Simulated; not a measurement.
# As2CaCl2, a composed functional with spin-orbit coupling: a self-consistent calculation at fixed positions

Program: an electronic-structure code (development build), plane waves with its own PAW datasets. The cell is a known structure type with other elements put in, at an estimated volume. It was generated, and needn't be a real material.

## Input

Lengths are in Å, energies in eV and positions fractional. Keys for the starting density, mixing and convergence are left out.

```yaml
crystal:
  lattice:
    - [0.0, 4.702675, 0.0]
    - [4.702675, 0.0, 0.0]
    - [2.351337, 2.351337, -6.05986]
  atoms:
    - { symbol: As, position: [0.386, 0.386, 0.228] }
    - { symbol: As, position: [0.614, 0.614, 0.772] }
    - { symbol: Ca, position: [0.0, 0.0, 0.0] }
    - { symbol: Cl, position: [0.75, 0.25, 0.5] }
    - { symbol: Cl, position: [0.25, 0.75, 0.5] }
kpoints:
  mp_grid: { grid: [3, 3, 2], shift: [0, 0, 0] }
magnetization:
  noncollinear: true
  spin_orbit: true
scf:
  occupations: { method: fermi_dirac, width: 0.015 }
hamiltonian:
  pseudopotentials: { kind: paw_fr }
  xc:
    exchange: pbe
    correlation: pbe
    exx: { coeff: 0.409, omega: 0.313 }
basis:
  ecutwfc: 420
```

## Result

The hybrid ran on the mesh above. Its free energy and density were then corrected to a 4×4×3 mesh, by adding the change that a PBE run showed between the two meshes.

- Free energy: -13692.5810 eV per cell, -2738.5162 eV per atom (its zero depends on the PAW datasets)
- Valence electrons: 54
- k-points at the start of the run: 8
- Spin: spinor wavefunctions, with every site's spin moment under 0.01 μB

Electrons near each atom are the smooth valence density's integral over a sphere (radii in Å: As 1.40, Ca 1.40, Cl 1.28). The spheres may overlap, only waves up to 11 Å⁻¹ are summed, and the values aren't ionic charges.

| Atom | Electrons |
|---|---|
| As 1 | 13.55 |
| As 2 | 13.55 |
| Ca 3 | 8.14 |
| Cl 4 | 6.20 |
| Cl 5 | 6.20 |

Long-wave Fourier components of the smooth valence density, as its integral over the cell times exp(-iG·r), in electrons:

| h k l | d, Å | Re | Im |
|---|---|---|---|
| 0 0 1 | 6.060 | -0.10 | 0.00 |
| 0 1 0 | 4.384 | -11.3 | 0.00 |
| 0 1 1 | 4.384 | -11.3 | 0.00 |
| 1 0 1 | 4.384 | -11.3 | 0.00 |
| 1 0 0 | 4.384 | -11.3 | 0.00 |
| 1 1 1 | 3.325 | 19.0 | 0.00 |
| 1 -1 0 | 3.325 | 19.0 | 0.00 |
| 0 1 2 | 3.064 | 16.5 | 0.00 |
| 0 1 -1 | 3.064 | 16.5 | 0.00 |
| 1 0 2 | 3.064 | 16.5 | 0.00 |
| 1 0 -1 | 3.064 | 16.5 | 0.00 |
| 0 0 2 | 3.030 | -5.98 | 0.00 |
| 1 1 0 | 2.915 | 14.8 | 0.00 |
| 1 1 2 | 2.915 | 14.8 | 0.00 |

This state isn't known to be the ground state.
